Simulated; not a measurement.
# Pb2Ti2O6, r2SCAN: a self-consistent calculation at fixed positions

Program: an electronic-structure code (development build), plane waves with its own PAW datasets. The cell matches entry 2107524 of the Crystallography Open Database, at 0.965 times its volume per atom.

## Input

Lengths are in Å, energies in eV and positions fractional. Keys for the starting density, mixing and convergence are left out.

```yaml
crystal:
  lattice:
    - [3.87500975, 0.0, 0.0]
    - [0.0, 3.87500975, 0.0]
    - [0.0, 0.0, 8.108555]
  atoms:
    - { symbol: Pb, position: [0.0, 0.0, 0.0] }
    - { symbol: Pb, position: [0.0, 0.0, 0.5] }
    - { symbol: Ti, position: [0.5, 0.5, 0.26625], spin: 1.0 }
    - { symbol: Ti, position: [0.5, 0.5, 0.76625], spin: 1.0 }
    - { symbol: O, position: [0.5, 0.5, 0.048] }
    - { symbol: O, position: [0.5, 0.5, 0.548] }
    - { symbol: O, position: [0.5, 0.0, 0.298] }
    - { symbol: O, position: [0.5, 0.0, 0.798] }
    - { symbol: O, position: [0.0, 0.5, 0.298] }
    - { symbol: O, position: [0.0, 0.5, 0.798] }
kpoints:
  mp_grid: { grid: [5, 5, 3], shift: [0.0, 0.0, 0.5] }
magnetization:
  spin_polarized: true
scf:
  occupations: { method: fermi_dirac }
hamiltonian:
  pseudopotentials: { kind: paw }
  xc: r2scan
total_charge: -1
basis:
  ecutwfc: 500
```

## Result

- Free energy: -32258.0675 eV per cell, -3225.8067 eV per atom (its zero depends on the PAW datasets)
- Energy extrapolated to zero smearing: -32258.0212 eV per cell
- Valence electrons: 89
- k-points at the start of the run: 12
- Spin: collinear
- Total spin moment of the cell: about 0.9 μB

Electrons near each atom are the smooth valence density's integral over a sphere (radii in Å: Pb 1.40, Ti 1.40, O 0.95). The spheres may overlap, only waves up to 11 Å⁻¹ are summed, and the values aren't ionic charges. The spin moments are the program's own, from other spheres that don't overlap.

| Atom | Electrons | Spin moment, μB |
|---|---|---|
| Pb 1 | 11.90 | 0.01 |
| Pb 2 | 11.90 | 0.01 |
| Ti 3 | 12.32 | 0.26 |
| Ti 4 | 12.32 | 0.26 |
| O 5 | 5.79 | -0.01 |
| O 6 | 5.79 | -0.01 |
| O 7 | 5.80 | 0.00 |
| O 8 | 5.80 | 0.00 |
| O 9 | 5.80 | 0.00 |
| O 10 | 5.80 | 0.00 |

Long-wave Fourier components of the smooth valence density, as its integral over the cell times exp(-iG·r), in electrons:

| h k l | d, Å | Re | Im |
|---|---|---|---|
| 0 0 2 | 4.054 | -6.79 | 9.36 |
| 0 1 0 | 3.875 | -8.85 | 0.00 |
| 1 0 0 | 3.875 | -8.85 | 0.00 |
| 0 1 2 | 2.801 | 20.2 | 2.11 |
| 0 1 -2 | 2.801 | 20.2 | -2.11 |
| 1 0 2 | 2.801 | 20.2 | 2.11 |
| 1 0 -2 | 2.801 | 20.2 | -2.11 |
| 1 1 0 | 2.740 | 18.4 | 0.00 |
| 1 -1 0 | 2.740 | 18.4 | 0.00 |
| 1 1 2 | 2.270 | 17.4 | -10.1 |
| 1 1 -2 | 2.270 | 17.4 | 10.1 |
| 1 -1 2 | 2.270 | 17.4 | -10.1 |
| 1 -1 -2 | 2.270 | 17.4 | 10.1 |
| 0 0 4 | 2.027 | 24.5 | -21.6 |

This state isn't known to be the ground state.
